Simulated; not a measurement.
# InW, a composed functional: a self-consistent calculation at fixed positions

Program: an electronic-structure code (development build), plane waves with its own PAW datasets. The cell is a known structure type with other elements put in, at an estimated volume. It was generated, and needn't be a real material.

## Input

Lengths are in Å, energies in eV and positions fractional. Keys for the starting density, mixing and convergence are left out.

```yaml
crystal:
  lattice:
    - [3.315468, 0.0, 0.0]
    - [0.0, 3.315468, 0.0]
    - [0.0, 0.0, 3.315468]
  atoms:
    - { symbol: In, position: [0.5, 0.5, 0.5] }
    - { symbol: W, position: [0.0, 0.0, 0.0] }
kpoints:
  mp_grid: { grid: [5, 5, 5], shift: [0.5, 0.5, 0.5] }
magnetization:
  spin_polarized: false
scf:
  occupations: { method: gaussian, width: 0.0282 }
  lower_state_search: "off"
hamiltonian:
  pseudopotentials: { kind: paw }
  xc: { exchange: { rpbe: 0.15, rpw86: 0.85 }, correlation: lda }
basis:
  ecutwfc: 420
```

## Result

- Free energy: -16228.2670 eV per cell, -8114.1335 eV per atom (its zero depends on the PAW datasets)
- Energy extrapolated to zero smearing: -16228.2656 eV per cell
- Valence electrons: 27
- k-points at the start of the run: 10
- Spin: not polarised

Electrons near each atom are the smooth valence density's integral over a sphere (radii in Å: In 1.40, W 1.40). The spheres may overlap, only waves up to 11 Å⁻¹ are summed, and the values aren't ionic charges.

| Atom | Electrons |
|---|---|
| In 1 | 11.84 |
| W 2 | 12.35 |

Long-wave Fourier components of the smooth valence density, as its integral over the cell times exp(-iG·r), in electrons:

| h k l | d, Å | Re | Im |
|---|---|---|---|
| 0 0 1 | 3.316 | -0.05 | 0.00 |
| 0 1 0 | 3.316 | -0.05 | 0.00 |
| 1 0 0 | 3.316 | -0.05 | 0.00 |
| 0 1 1 | 2.344 | 11.0 | 0.00 |
| 0 1 -1 | 2.344 | 11.0 | 0.00 |
| 1 0 1 | 2.344 | 11.0 | 0.00 |
| 1 0 -1 | 2.344 | 11.0 | 0.00 |
| 1 1 0 | 2.344 | 11.0 | 0.00 |
| 1 -1 0 | 2.344 | 11.0 | 0.00 |
| 1 1 1 | 1.914 | -0.90 | 0.00 |
| 1 1 -1 | 1.914 | -0.90 | 0.00 |
| 1 -1 1 | 1.914 | -0.90 | 0.00 |
| 1 -1 -1 | 1.914 | -0.90 | 0.00 |
| 0 0 2 | 1.658 | 6.08 | 0.00 |

This state isn't known to be the ground state.
